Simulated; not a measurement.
# Cs2O4H6, a composed functional: a self-consistent calculation at fixed positions

Program: an electronic-structure code (development build), plane waves with its own PAW datasets. The cell is strained, with displaced atoms. It was generated, and needn't be a real material.

## Input

Lengths are in Å, energies in eV and positions fractional. Keys for the starting density, mixing and convergence are left out.

```yaml
crystal:
  lattice:
    - [-0.021799, 4.363861, -0.056539]
    - [4.536481, -0.021799, 0.051694]
    - [2.166097, 2.270827, -7.851128]
  atoms:
    - { symbol: Cs, position: [0.83416, 0.115583, 0.787968] }
    - { symbol: Cs, position: [0.117783, 0.882752, 0.259485] }
    - { symbol: O, position: [0.720556, 0.449036, 0.077941] }
    - { symbol: O, position: [0.440283, 0.714807, 0.598126] }
    - { symbol: O, position: [0.30325, 0.526872, 0.910732] }
    - { symbol: O, position: [0.540277, 0.341875, 0.400539] }
    - { symbol: H, position: [0.64295, 0.390708, 0.228915] }
    - { symbol: H, position: [0.427076, 0.628511, 0.744472] }
    - { symbol: H, position: [0.540529, 0.505106, 0.98819] }
    - { symbol: H, position: [0.503023, 0.997219, 0.491067] }
    - { symbol: H, position: [0.026572, 0.479435, 0.001056] }
    - { symbol: H, position: [0.469437, 0.461503, 0.553499] }
kpoints:
  mp_grid: { grid: [4, 4, 3], shift: [0.5, 0.0, 0.0] }
magnetization:
  spin_polarized: false
scf:
  occupations: { method: fermi_dirac }
  lower_state_search: "off"
hamiltonian:
  pseudopotentials: { kind: paw }
  xc: { exchange: { pbe: 0.32, b88: 0.68 }, correlation: pbe }
basis:
  ecutwfc: 420
```

## Result

- Free energy: -13742.9986 eV per cell, -1145.2499 eV per atom (its zero depends on the PAW datasets)
- Energy extrapolated to zero smearing: -13742.9986 eV per cell
- Valence electrons: 48
- k-points at the start of the run: 24
- Spin: not polarised

Electrons near each atom are the smooth valence density's integral over a sphere (radii in Å: Cs 1.40, O 0.95, H 0.66). The spheres may overlap, only waves up to 11 Å⁻¹ are summed, and the values aren't ionic charges.

| Atom | Electrons |
|---|---|
| Cs 1 | 6.71 |
| Cs 2 | 6.70 |
| O 3 | 5.81 |
| O 4 | 5.73 |
| O 5 | 5.75 |
| O 6 | 5.59 |
| H 7 | 0.74 |
| H 8 | 0.77 |
| H 9 | 0.70 |
| H 10 | 0.54 |
| H 11 | 0.74 |
| H 12 | 0.59 |

Long-wave Fourier components of the smooth valence density, as its integral over the cell times exp(-iG·r), in electrons:

| h k l | d, Å | Re | Im |
|---|---|---|---|
| 0 0 1 | 7.845 | 2.01 | 0.38 |
| 0 1 0 | 4.384 | -9.25 | -0.22 |
| 0 1 1 | 4.331 | -7.55 | -2.00 |
| 1 0 1 | 4.231 | 7.89 | 0.35 |
| 1 0 0 | 4.176 | -9.00 | 0.64 |
| 0 0 2 | 3.923 | 1.16 | 2.73 |
| 0 1 -1 | 3.466 | -3.83 | -2.27 |
| 1 0 2 | 3.393 | -4.59 | 0.48 |
| 0 1 2 | 3.388 | -4.19 | -0.73 |
| 1 0 -1 | 3.309 | 4.89 | 3.32 |
| 1 -1 0 | 3.159 | 0.73 | 0.12 |
| 1 1 1 | 3.130 | -1.38 | -0.01 |
| 1 -1 1 | 2.966 | -16.8 | -0.55 |
| 1 1 2 | 2.909 | -15.6 | 0.84 |

This state isn't known to be the ground state.
